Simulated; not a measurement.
# CoFO4, r2SCAN: a self-consistent calculation at fixed positions

Program: an electronic-structure code (development build), plane waves with its own PAW datasets. The cell is a known structure type with other elements put in, at an estimated volume. It was generated, and needn't be a real material.

## Input

Lengths are in Å, energies in eV and positions fractional. Keys for the starting density, mixing and convergence are left out.

```yaml
crystal:
  lattice:
    - [3.66385445, 0.0, 0.0]
    - [0.0, 2.39229261, 0.0]
    - [0.17478231, 0.0, 3.84890939]
  atoms:
    - { symbol: Co, position: [0.0, 0.0, 0.0] }
    - { symbol: F, position: [0.5, 0.5, 0.5] }
    - { symbol: O, position: [0.69, 0.0, 0.33] }
    - { symbol: O, position: [0.31, 0.0, 0.67] }
    - { symbol: O, position: [0.774, 0.5, 0.814] }
    - { symbol: O, position: [0.226, 0.5, 0.186] }
kpoints:
  mp_grid: { grid: [5, 7, 5], shift: [0.5, 0.0, 0.0] }
magnetization:
  spin_polarized: false
scf:
  occupations: { method: fermi_dirac }
  lower_state_search: "off"
hamiltonian:
  pseudopotentials: { kind: paw }
  xc: r2scan
basis:
  ecutwfc: 500
```

## Result

- Free energy: -8185.2916 eV per cell, -1364.2153 eV per atom (its zero depends on the PAW datasets)
- Energy extrapolated to zero smearing: -8185.2364 eV per cell
- Valence electrons: 48
- k-points at the start of the run: 52
- Spin: not polarised

Electrons near each atom are the smooth valence density's integral over a sphere (radii in Å: Co 1.39, F 0.96, O 0.95). The spheres may overlap, only waves up to 11 Å⁻¹ are summed, and the values aren't ionic charges.

| Atom | Electrons |
|---|---|
| Co 1 | 22.23 |
| F 2 | 7.20 |
| O 3 | 5.98 |
| O 4 | 5.98 |
| O 5 | 6.07 |
| O 6 | 6.07 |

Long-wave Fourier components of the smooth valence density, as its integral over the cell times exp(-iG·r), in electrons:

| h k l | d, Å | Re | Im |
|---|---|---|---|
| 0 0 1 | 3.849 | 7.34 | 0.00 |
| 1 0 0 | 3.660 | 5.96 | 0.00 |
| 1 0 1 | 2.715 | 17.4 | 0.00 |
| 1 0 -1 | 2.594 | 18.7 | 0.00 |
| 0 1 0 | 2.392 | 6.54 | 0.00 |
| 0 1 1 | 2.032 | 8.08 | 0.00 |
| 0 1 -1 | 2.032 | 8.08 | 0.00 |
| 1 1 0 | 2.002 | 10.2 | 0.00 |
| 1 -1 0 | 2.002 | 10.2 | 0.00 |
| 0 0 2 | 1.925 | 5.88 | 0.00 |
| 2 0 0 | 1.830 | 3.34 | 0.00 |
| 1 1 1 | 1.795 | 14.8 | 0.00 |
| 1 -1 1 | 1.795 | 14.8 | 0.00 |
| 1 1 -1 | 1.759 | -3.12 | 0.00 |

This state isn't known to be the ground state.
